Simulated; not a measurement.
# VO2Li, a composed functional: a self-consistent calculation at fixed positions

Program: an electronic-structure code (development build), plane waves with its own PAW datasets. The cell matches entry 1529719 of the Crystallography Open Database, at 1.031 times its volume per atom.

## Input

Lengths are in Å, energies in eV and positions fractional. Keys for the starting density, mixing and convergence are left out.

```yaml
crystal:
  lattice:
    - [2.865961, 0.0, 0.0]
    - [-1.432981, 2.482001, 0.0]
    - [-1.432981, 0.827334, 4.974215]
  atoms:
    - { symbol: V, position: [0.5, 0.5, 0.5], spin: 2.0 }
    - { symbol: O, position: [0.2418, 0.7582, 0.7254] }
    - { symbol: O, position: [0.7582, 0.2418, 0.2746] }
    - { symbol: Li, position: [0.0, 0.0, 0.0] }
kpoints:
  mp_grid: { grid: [7, 7, 4], shift: [0, 0, 0] }
magnetization:
  spin_polarized: true
scf:
  occupations: { method: fermi_dirac }
hamiltonian:
  pseudopotentials: { kind: paw }
  xc:
    exchange: pbe
    correlation: pbe
    exx: { coeff: 0.252, omega: 0.181 }
basis:
  ecutwfc: 420
```

## Result

- Free energy: -4255.2276 eV per cell, -1063.8069 eV per atom (its zero depends on the PAW datasets)
- Energy extrapolated to zero smearing: -4255.2276 eV per cell
- Valence electrons: 28
- k-points at the start of the run: 60
- Spin: collinear
- Total spin moment of the cell: about 2.0 μB

Electrons near each atom are the smooth valence density's integral over a sphere (radii in Å: V 1.40, O 0.95, Li 1.40). The spheres may overlap, only waves up to 11 Å⁻¹ are summed, and the values aren't ionic charges. The spin moments are the program's own, from other spheres that don't overlap.

| Atom | Electrons | Spin moment, μB |
|---|---|---|
| V 1 | 13.06 | 1.52 |
| O 2 | 5.82 | 0.03 |
| O 3 | 5.82 | 0.03 |
| Li 4 | 3.24 | 0.00 |

Long-wave Fourier components of the smooth valence density, as its integral over the cell times exp(-iG·r), in electrons:

| h k l | d, Å | Re | Im |
|---|---|---|---|
| 0 0 1 | 4.974 | -9.99 | 0.00 |
| 0 0 2 | 2.487 | 1.41 | 0.00 |
| 0 1 0 | 2.448 | -4.91 | 0.00 |
| 1 -1 -1 | 2.448 | -4.91 | 0.00 |
| 1 0 0 | 2.448 | -4.91 | 0.00 |
| 0 1 1 | 2.355 | 1.01 | 0.00 |
| 1 0 -1 | 2.355 | 1.01 | 0.00 |
| 1 -1 0 | 2.355 | 1.01 | 0.00 |
| 0 1 -1 | 2.067 | 13.7 | 0.00 |
| 1 0 1 | 2.067 | 13.7 | 0.00 |
| 1 -1 -2 | 2.067 | 13.7 | 0.00 |
| 0 1 2 | 1.908 | -2.56 | 0.00 |
| 1 0 -2 | 1.908 | -2.56 | 0.00 |
| 1 -1 1 | 1.908 | -2.56 | 0.00 |

This state isn't known to be the ground state.
